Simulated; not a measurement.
# Au2La2In4, r2SCAN: a self-consistent calculation at fixed positions

Program: an electronic-structure code (development build), plane waves with its own PAW datasets. The cell is a known structure type with other elements put in, then strained and with its atoms displaced. It was generated, and needn't be a real material.

## Input

Lengths are in Å, energies in eV and positions fractional. Keys for the starting density, mixing and convergence are left out.

```yaml
crystal:
  lattice:
    - [4.717369, -0.007917, 0.000703]
    - [2.367854, -5.48794, -0.004065]
    - [-0.001132, -0.006138, -7.581364]
  atoms:
    - { symbol: Au, position: [0.632793, 0.592061, 0.726966] }
    - { symbol: Au, position: [0.30397, 0.409479, 0.225248] }
    - { symbol: La, position: [0.358049, 0.152242, 0.721941] }
    - { symbol: La, position: [0.534881, 0.837696, 0.280751] }
    - { symbol: In, position: [0.100011, 0.806759, 0.936404] }
    - { symbol: In, position: [0.870899, 0.27827, 0.420743] }
    - { symbol: In, position: [0.850908, 0.331549, 0.092156] }
    - { symbol: In, position: [0.18153, 0.74544, 0.546328] }
kpoints:
  mp_grid: { grid: [4, 4, 3], shift: [0.5, 0.0, 0.5] }
magnetization:
  spin_polarized: false
scf:
  occupations: { method: fermi_dirac }
  lower_state_search: "off"
hamiltonian:
  pseudopotentials: { kind: paw }
  xc: r2scan
basis:
  ecutwfc: 500
```

## Result

- Free energy: -61305.9003 eV per cell, -7663.2375 eV per atom (its zero depends on the PAW datasets)
- Energy extrapolated to zero smearing: -61305.8341 eV per cell
- Valence electrons: 112
- k-points at the start of the run: 24
- Spin: not polarised

Electrons near each atom are the smooth valence density's integral over a sphere (radii in Å: Au 1.40, La 1.40, In 1.40). The spheres may overlap, only waves up to 11 Å⁻¹ are summed, and the values aren't ionic charges.

| Atom | Electrons |
|---|---|
| Au 1 | 18.02 |
| Au 2 | 18.03 |
| La 3 | 8.19 |
| La 4 | 8.29 |
| In 5 | 11.48 |
| In 6 | 11.70 |
| In 7 | 11.73 |
| In 8 | 11.81 |

Long-wave Fourier components of the smooth valence density, as its integral over the cell times exp(-iG·r), in electrons:

| h k l | d, Å | Re | Im |
|---|---|---|---|
| 0 0 1 | 7.581 | -4.09 | -4.06 |
| 0 1 0 | 5.484 | -22.6 | 1.35 |
| 0 1 1 | 4.447 | -21.8 | 2.95 |
| 0 1 -1 | 4.440 | 20.6 | -7.37 |
| 1 1 0 | 4.339 | 14.8 | -11.6 |
| 1 0 0 | 4.328 | -0.79 | -6.32 |
| 0 0 2 | 3.791 | -14.5 | -7.23 |
| 1 1 1 | 3.766 | 10.3 | 9.44 |
| 1 1 -1 | 3.765 | -13.3 | 0.79 |
| 1 0 -1 | 3.760 | 10.7 | 5.08 |
| 1 0 1 | 3.757 | -1.99 | -4.37 |
| 0 1 2 | 3.121 | 11.2 | 15.0 |
| 0 1 -2 | 3.116 | 18.0 | -6.01 |
| 1 2 0 | 2.894 | -7.22 | 13.0 |

This state isn't known to be the ground state.
